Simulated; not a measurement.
# Ti4O6, PBE: a self-consistent calculation at fixed positions

Program: an electronic-structure code (development build), plane waves with its own PAW datasets. The cell is strained, with displaced atoms. It was generated, and needn't be a real material.

## Input

Lengths are in Å, energies in eV and positions fractional. Keys for the starting density, mixing and convergence are left out.

```yaml
crystal:
  lattice:
    - [5.49641017, -0.042956, 0.03183332]
    - [2.97126956, 4.62592807, -0.01312042]
    - [3.01943459, 1.59215728, 4.27465702]
  atoms:
    - { symbol: Ti, position: [0.10245447, 0.09916321, 0.08273947] }
    - { symbol: Ti, position: [0.38371433, 0.41073492, 0.40735105] }
    - { symbol: Ti, position: [0.884722, 0.89112589, 0.91631727] }
    - { symbol: Ti, position: [0.60284211, 0.59284852, 0.62189493] }
    - { symbol: O, position: [0.71368517, 0.82549744, 0.22768803] }
    - { symbol: O, position: [0.2367386, 0.69120592, 0.82762868] }
    - { symbol: O, position: [0.82454873, 0.20659479, 0.70289608] }
    - { symbol: O, position: [0.30537, 0.17653506, 0.74905528] }
    - { symbol: O, position: [0.74790371, 0.33391378, 0.17609553] }
    - { symbol: O, position: [0.1937743, 0.76129414, 0.30773368] }
kpoints:
  mp_grid: { grid: [4, 4, 4], shift: [0.5, 0.5, 0.0] }
magnetization:
  spin_polarized: false
scf:
  occupations: { method: fermi_dirac, width: 0.0118 }
  lower_state_search: "off"
hamiltonian:
  pseudopotentials: { kind: paw }
  xc: pbe
basis:
  ecutwfc: 420
```

## Result

- Free energy: -13389.6688 eV per cell, -1338.9669 eV per atom (its zero depends on the PAW datasets)
- Energy extrapolated to zero smearing: -13389.6680 eV per cell
- Valence electrons: 84
- k-points at the start of the run: 32
- Spin: not polarised

Electrons near each atom are the smooth valence density's integral over a sphere (radii in Å: Ti 1.40, O 0.95). The spheres may overlap, only waves up to 11 Å⁻¹ are summed, and the values aren't ionic charges.

| Atom | Electrons |
|---|---|
| Ti 1 | 15.28 |
| Ti 2 | 14.73 |
| Ti 3 | 16.95 |
| Ti 4 | 13.30 |
| O 5 | 6.59 |
| O 6 | 6.19 |
| O 7 | 6.31 |
| O 8 | 6.44 |
| O 9 | 6.09 |
| O 10 | 6.27 |

Long-wave Fourier components of the smooth valence density, as its integral over the cell times exp(-iG·r), in electrons:

| h k l | d, Å | Re | Im |
|---|---|---|---|
| 1 1 1 | 4.577 | 1.36 | -0.72 |
| 0 1 0 | 4.357 | 1.20 | 1.12 |
| 1 0 0 | 4.312 | 1.69 | -0.06 |
| 0 0 1 | 4.268 | 3.81 | 1.46 |
| 1 0 1 | 3.831 | 18.4 | 1.53 |
| 0 1 1 | 3.778 | 20.1 | 1.89 |
| 1 1 0 | 3.756 | 18.2 | 1.30 |
| 1 2 1 | 2.745 | -28.4 | 1.55 |
| 2 1 1 | 2.743 | -30.9 | -0.12 |
| 1 1 2 | 2.728 | -28.1 | 2.33 |
| 1 -1 0 | 2.654 | 18.5 | 0.65 |
| 0 1 -1 | 2.625 | 16.2 | 0.55 |
| 1 0 -1 | 2.589 | 17.0 | 2.72 |
| 2 1 2 | 2.363 | 1.18 | -2.73 |

This state isn't known to be the ground state.
